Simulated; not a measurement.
# HoCr3, r2SCAN: a self-consistent calculation at fixed positions

Program: an electronic-structure code (development build), plane waves with its own PAW datasets. The cell is a known structure type with other elements put in, at an estimated volume. It was generated, and needn't be a real material.

## Input

Lengths are in Å, energies in eV and positions fractional. Keys for the starting density, mixing and convergence are left out.

```yaml
crystal:
  lattice:
    - [3.883234, 0.0, 0.0]
    - [0.0, 3.883234, 0.0]
    - [0.0, 0.0, 3.883234]
  atoms:
    - { symbol: Ho, position: [0.0, 0.0, 0.0] }
    - { symbol: Cr, position: [0.0, 0.5, 0.5] }
    - { symbol: Cr, position: [0.5, 0.0, 0.5] }
    - { symbol: Cr, position: [0.5, 0.5, 0.0] }
kpoints:
  mp_grid: { grid: [5, 5, 5], shift: [0.5, 0.5, 0.5] }
magnetization:
  spin_polarized: false
scf:
  occupations: { method: fermi_dirac }
  lower_state_search: "off"
hamiltonian:
  pseudopotentials: { kind: paw }
  xc: r2scan
basis:
  ecutwfc: 500
```

## Result

- Free energy: -21471.0435 eV per cell, -5367.7609 eV per atom (its zero depends on the PAW datasets)
- Energy extrapolated to zero smearing: -21470.7766 eV per cell
- Valence electrons: 63
- k-points at the start of the run: 10
- Spin: not polarised

Electrons near each atom are the smooth valence density's integral over a sphere (radii in Å: Ho 1.40, Cr 1.40). The spheres may overlap, only waves up to 11 Å⁻¹ are summed, and the values aren't ionic charges.

| Atom | Electrons |
|---|---|
| Ho 1 | 19.53 |
| Cr 2 | 13.52 |
| Cr 3 | 13.52 |
| Cr 4 | 13.52 |

Long-wave Fourier components of the smooth valence density, as its integral over the cell times exp(-iG·r), in electrons:

| h k l | d, Å | Re | Im |
|---|---|---|---|
| 0 0 1 | 3.883 | 4.98 | 0.00 |
| 0 1 0 | 3.883 | 4.98 | 0.00 |
| 1 0 0 | 3.883 | 4.98 | 0.00 |
| 0 1 1 | 2.746 | 3.90 | 0.00 |
| 0 1 -1 | 2.746 | 3.90 | 0.00 |
| 1 0 1 | 2.746 | 3.90 | 0.00 |
| 1 0 -1 | 2.746 | 3.90 | 0.00 |
| 1 1 0 | 2.746 | 3.90 | 0.00 |
| 1 -1 0 | 2.746 | 3.90 | 0.00 |
| 1 1 1 | 2.242 | 32.6 | 0.00 |
| 1 1 -1 | 2.242 | 32.6 | 0.00 |
| 1 -1 1 | 2.242 | 32.6 | 0.00 |
| 1 -1 -1 | 2.242 | 32.6 | 0.00 |
| 0 0 2 | 1.942 | 27.9 | 0.00 |

A later search on this cell and these settings reached a state 19 meV per atom lower, so the state above isn't the ground state.
